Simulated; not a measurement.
# N2Cu2Fe2, RPBE with spin-orbit coupling: a self-consistent calculation at fixed positions

Program: an electronic-structure code (development build), plane waves with its own PAW datasets. The cell is a known structure type with other elements put in, at an estimated volume. It was generated, and needn't be a real material.

## Input

Lengths are in Å, energies in eV and positions fractional. Keys for the starting density, mixing and convergence are left out.

```yaml
crystal:
  lattice:
    - [2.89559022, 0.0, 0.0]
    - [0.0, 2.89559022, 0.0]
    - [0.0, 0.0, 7.04685871]
  atoms:
    - { symbol: "N", position: [0.0, 0.5, 0.35] }
    - { symbol: "N", position: [0.5, 0.0, 0.65] }
    - { symbol: Cu, position: [0.0, 0.5, 0.669], spin: 1, spin_axis: [0.0, 0.0, 1.0] }
    - { symbol: Cu, position: [0.5, 0.0, 0.331], spin: 1, spin_axis: [0.0, 0.0, 1.0] }
    - { symbol: Fe, position: [0.0, 0.5, 0.088], spin: 4, spin_axis: [0.0, 0.0, 1.0] }
    - { symbol: Fe, position: [0.5, 0.0, 0.912], spin: 4, spin_axis: [0.0, 0.0, 1.0] }
kpoints:
  mp_grid: { grid: [6, 6, 3], shift: [0.5, 0.5, 0.5] }
magnetization:
  noncollinear: true
  spin_orbit: true
scf:
  occupations: { method: fermi_dirac }
hamiltonian:
  pseudopotentials: { kind: paw_fr }
  xc: rpbe
basis:
  ecutwfc: 420
```

## Result

- Free energy: -23000.2840 eV per cell, -3833.3807 eV per atom (its zero depends on the PAW datasets)
- Energy extrapolated to zero smearing: -23000.2257 eV per cell
- Valence electrons: 80
- k-points at the start of the run: 12
- Spin: spinor wavefunctions
- Total spin moment of the cell: about (0.0, 0.0, 4.3) μB

Electrons near each atom are the smooth valence density's integral over a sphere (radii in Å: N 1.02, Cu 1.40, Fe 1.40). The spheres may overlap, only waves up to 11 Å⁻¹ are summed, and the values aren't ionic charges. The spin moments are the program's own, under a smooth weight round each atom that overlaps its neighbours', so an atom can show some of a neighbour's spin and they needn't add up to the total.

| Atom | Electrons | Spin moment (x, y, z), μB |
|---|---|---|
| N 1 | 4.92 | 0.00, 0.00, 0.13 |
| N 2 | 4.92 | 0.00, 0.00, 0.13 |
| Cu 3 | 19.09 | 0.00, 0.00, 0.01 |
| Cu 4 | 19.09 | 0.00, 0.00, 0.01 |
| Fe 5 | 16.28 | 0.00, 0.00, 2.10 |
| Fe 6 | 16.28 | 0.00, 0.00, 2.10 |

Long-wave Fourier components of the smooth valence density, as its integral over the cell times exp(-iG·r), in electrons:

| h k l | d, Å | Re | Im |
|---|---|---|---|
| 0 0 1 | 7.047 | 2.44 | 0.00 |
| 0 0 2 | 3.523 | -7.37 | 0.00 |
| 0 1 1 | 2.678 | 0.00 | -7.93 |
| 0 1 -1 | 2.678 | 0.00 | 7.93 |
| 1 0 1 | 2.678 | 0.00 | 7.93 |
| 1 0 -1 | 2.678 | 0.00 | -7.93 |
| 0 0 3 | 2.349 | 28.7 | 0.00 |
| 0 1 2 | 2.237 | 0.00 | 32.9 |
| 0 1 -2 | 2.237 | 0.00 | -32.9 |
| 1 0 2 | 2.237 | 0.00 | -32.9 |
| 1 0 -2 | 2.237 | 0.00 | 32.9 |
| 1 1 0 | 2.047 | -44.5 | 0.00 |
| 1 -1 0 | 2.047 | -44.5 | 0.00 |
| 1 1 1 | 1.966 | -0.75 | 0.00 |

This state isn't known to be the ground state.
